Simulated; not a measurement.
# RbHoS2, r2SCAN: a self-consistent calculation at fixed positions

Program: an electronic-structure code (development build), plane waves with its own PAW datasets. The cell is a known structure type with other elements put in, at an estimated volume. It was generated, and needn't be a real material.

## Input

Lengths are in Å, energies in eV and positions fractional. Keys for the starting density, mixing and convergence are left out.

```yaml
crystal:
  lattice:
    - [2.092698, 3.62465, 0.0]
    - [-2.092698, 3.62465, 0.0]
    - [0.0, -2.416433, 7.499687]
  atoms:
    - { symbol: Rb, position: [0.0, 0.0, 0.0] }
    - { symbol: Ho, position: [0.5, 0.5, 0.5] }
    - { symbol: S, position: [0.2416, 0.2416, 0.7248] }
    - { symbol: S, position: [0.7584, 0.7584, 0.2752] }
kpoints:
  mp_grid: { grid: [5, 5, 3], shift: [0.0, 0.0, 0.5] }
magnetization:
  spin_polarized: false
scf:
  occupations: { method: fermi_dirac, width: 0.0107 }
  lower_state_search: standard
hamiltonian:
  pseudopotentials: { kind: paw }
  xc: r2scan
basis:
  ecutwfc: 500
```

## Result

- Free energy: -16424.6687 eV per cell, -4106.1672 eV per atom (its zero depends on the PAW datasets)
- Energy extrapolated to zero smearing: -16424.6596 eV per cell
- Valence electrons: 42
- k-points at the start of the run: 24
- Spin: not polarised

Electrons near each atom are the smooth valence density's integral over a sphere (radii in Å: Rb 1.40, Ho 1.40, S 1.32). The spheres may overlap, only waves up to 11 Å⁻¹ are summed, and the values aren't ionic charges.

| Atom | Electrons |
|---|---|
| Rb 1 | 7.51 |
| Ho 2 | 18.65 |
| S 3 | 5.29 |
| S 4 | 5.29 |

Long-wave Fourier components of the smooth valence density, as its integral over the cell times exp(-iG·r), in electrons:

| h k l | d, Å | Re | Im |
|---|---|---|---|
| 0 0 1 | 7.500 | -13.1 | 0.00 |
| 0 0 2 | 3.750 | 13.6 | 0.00 |
| 1 0 0 | 3.579 | -9.45 | 0.00 |
| 0 1 0 | 3.579 | -9.45 | 0.00 |
| 1 1 -1 | 3.579 | -9.44 | 0.00 |
| 1 0 -1 | 3.450 | 13.0 | 0.00 |
| 1 1 0 | 3.450 | 13.0 | 0.00 |
| 0 1 -1 | 3.450 | 13.0 | 0.00 |
| 0 1 1 | 3.047 | 23.3 | 0.00 |
| 1 0 1 | 3.047 | 23.3 | 0.00 |
| 1 1 -2 | 3.047 | 23.3 | 0.00 |
| 1 0 -2 | 2.823 | -7.81 | 0.00 |
| 1 1 1 | 2.823 | -7.80 | 0.00 |
| 0 1 -2 | 2.823 | -7.81 | 0.00 |

This state isn't known to be the ground state.
